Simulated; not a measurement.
# RbHgN3O6Pb, PBE: a self-consistent calculation at fixed positions

Program: an electronic-structure code (development build), plane waves with its own PAW datasets. The cell is a crystal's, with a point defect. It was generated, and needn't be a real material.

## Input

Lengths are in Å, energies in eV and positions fractional. Keys for the starting density, mixing and convergence are left out.

```yaml
crystal:
  lattice:
    - [5.889905, 0.102073, -0.061395]
    - [0.102073, 5.963338, 0.086693]
    - [-0.061395, 0.086693, 5.930995]
  atoms:
    - { symbol: Rb, position: [0.006252, 0.999041, 0.006904] }
    - { symbol: Hg, position: [0.499248, 0.497472, 0.507756] }
    - { symbol: "N", position: [0.001764, 0.498758, 0.503279] }
    - { symbol: "N", position: [0.502072, 0.999391, 0.500049] }
    - { symbol: "N", position: [0.498713, 0.49947, 0.000394] }
    - { symbol: O, position: [0.995673, 0.241138, 0.497681] }
    - { symbol: O, position: [0.003124, 0.763793, 0.501307] }
    - { symbol: O, position: [0.502153, 0.005153, 0.2427] }
    - { symbol: O, position: [0.493404, 0.005761, 0.75117] }
    - { symbol: O, position: [0.242319, 0.50804, 0.001267] }
    - { symbol: O, position: [0.763397, 0.49883, 0.010123] }
    - { symbol: Pb, position: [0.527164, 0.710592, 0.187927] }
kpoints:
  mp_grid: { grid: [3, 3, 3], shift: [0.0, 0.5, 0.5] }
magnetization:
  spin_polarized: false
scf:
  occupations: { method: gaussian, width: 0.0137 }
  lower_state_search: "off"
hamiltonian:
  pseudopotentials: { kind: paw }
  xc: pbe
total_charge: 2
basis:
  ecutwfc: 420
```

## Result

- Free energy: -33519.3788 eV per cell, -2793.2816 eV per atom (its zero depends on the PAW datasets)
- Energy extrapolated to zero smearing: -33519.3775 eV per cell
- Valence electrons: 92
- k-points at the start of the run: 14
- Spin: not polarised

Electrons near each atom are the smooth valence density's integral over a sphere (radii in Å: Rb 1.40, Hg 1.40, N 1.02, O 0.95, Pb 1.40). The spheres may overlap, only waves up to 11 Å⁻¹ are summed, and the values aren't ionic charges.

| Atom | Electrons |
|---|---|
| Rb 1 | 7.40 |
| Hg 2 | 18.63 |
| N 3 | 4.43 |
| N 4 | 4.64 |
| N 5 | 5.17 |
| O 6 | 5.28 |
| O 7 | 5.28 |
| O 8 | 5.71 |
| O 9 | 5.36 |
| O 10 | 5.42 |
| O 11 | 5.44 |
| Pb 12 | 13.43 |

Long-wave Fourier components of the smooth valence density, as its integral over the cell times exp(-iG·r), in electrons:

| h k l | d, Å | Re | Im |
|---|---|---|---|
| 0 1 0 | 5.959 | -16.8 | 10.6 |
| 0 0 1 | 5.928 | -9.94 | -10.3 |
| 1 0 0 | 5.886 | -25.1 | 1.43 |
| 0 1 1 | 4.266 | 14.3 | 5.45 |
| 1 1 0 | 4.263 | 8.75 | -9.37 |
| 1 0 -1 | 4.223 | 2.01 | -7.65 |
| 0 1 -1 | 4.141 | -2.73 | 2.26 |
| 1 0 1 | 4.133 | 6.03 | 8.26 |
| 1 -1 0 | 4.116 | 10.6 | 8.01 |
| 1 1 1 | 3.470 | -7.77 | -3.91 |
| 1 1 -1 | 3.452 | 8.00 | -3.21 |
| 1 -1 -1 | 3.439 | -6.13 | 5.42 |
| 1 -1 1 | 3.326 | 7.91 | -0.19 |
| 0 2 0 | 2.979 | 27.9 | -3.90 |

This state isn't known to be the ground state.
